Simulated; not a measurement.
# Sb2Na2Ti2O, LDA with spin-orbit coupling: a self-consistent calculation at fixed positions

Program: an electronic-structure code (development build), plane waves with its own PAW datasets. The cell is strained, with displaced atoms. It was generated, and needn't be a real material.

## Input

Lengths are in Å, energies in eV and positions fractional. Keys for the starting density, mixing and convergence are left out.

```yaml
crystal:
  lattice:
    - [0.02392, 4.331801, -0.075008]
    - [4.228119, 0.02392, -0.012288]
    - [2.150517, 2.327402, -8.33233]
  atoms:
    - { symbol: Sb, position: [0.093157, 0.055974, 0.765542] }
    - { symbol: Sb, position: [0.937191, 0.874245, 0.219214] }
    - { symbol: Na, position: [0.353371, 0.297265, 0.373875] }
    - { symbol: Na, position: [0.6543, 0.693459, 0.639436] }
    - { symbol: Ti, position: [0.473889, 0.016281, 0.015171], spin: 1, spin_axis: [0.24124, 0.26108, -0.93469] }
    - { symbol: Ti, position: [0.006609, 0.492488, 0.004736], spin: 1, spin_axis: [0.24124, 0.26108, -0.93469] }
    - { symbol: O, position: [0.491129, 0.461962, 0.997115] }
kpoints:
  mp_grid: { grid: [4, 5, 2], shift: [0.0, 0.5, 0.5] }
magnetization:
  noncollinear: true
  spin_orbit: true
scf:
  occupations: { method: gaussian, width: 0.1578 }
hamiltonian:
  pseudopotentials: { kind: paw_fr }
  xc: lda
basis:
  ecutwfc: 420
```

## Result

- Free energy: -21069.9343 eV per cell, -3009.9906 eV per atom (its zero depends on the PAW datasets)
- Energy extrapolated to zero smearing: -21069.9022 eV per cell
- Valence electrons: 78
- k-points at the start of the run: 40
- Spin: spinor wavefunctions, with every site's spin moment under 0.01 μB

Electrons near each atom are the smooth valence density's integral over a sphere (radii in Å: Sb 1.40, Na 1.40, Ti 1.40, O 0.95). The spheres may overlap, only waves up to 11 Å⁻¹ are summed, and the values aren't ionic charges.

| Atom | Electrons |
|---|---|
| Sb 1 | 13.26 |
| Sb 2 | 13.40 |
| Na 3 | 8.24 |
| Na 4 | 8.27 |
| Ti 5 | 11.31 |
| Ti 6 | 11.00 |
| O 7 | 5.67 |

Long-wave Fourier components of the smooth valence density, as its integral over the cell times exp(-iG·r), in electrons:

| h k l | d, Å | Re | Im |
|---|---|---|---|
| 0 0 1 | 8.285 | 20.5 | -0.58 |
| 1 0 1 | 4.226 | 5.19 | -2.12 |
| 1 0 0 | 4.153 | 5.97 | -3.84 |
| 0 0 2 | 4.142 | 0.07 | -3.99 |
| 0 1 1 | 4.102 | 1.77 | 0.72 |
| 0 1 0 | 4.091 | 8.52 | 1.40 |
| 1 0 2 | 3.467 | -6.95 | -2.42 |
| 0 1 2 | 3.366 | -3.46 | -8.22 |
| 1 0 -1 | 3.350 | 2.86 | -1.14 |
| 0 1 -1 | 3.348 | 0.23 | -2.13 |
| 1 1 1 | 3.042 | 19.4 | 4.22 |
| 1 -1 0 | 3.008 | 19.7 | -8.34 |
| 1 1 2 | 2.882 | -23.4 | 2.68 |
| 1 -1 1 | 2.846 | -19.6 | -0.38 |

This state isn't known to be the ground state.
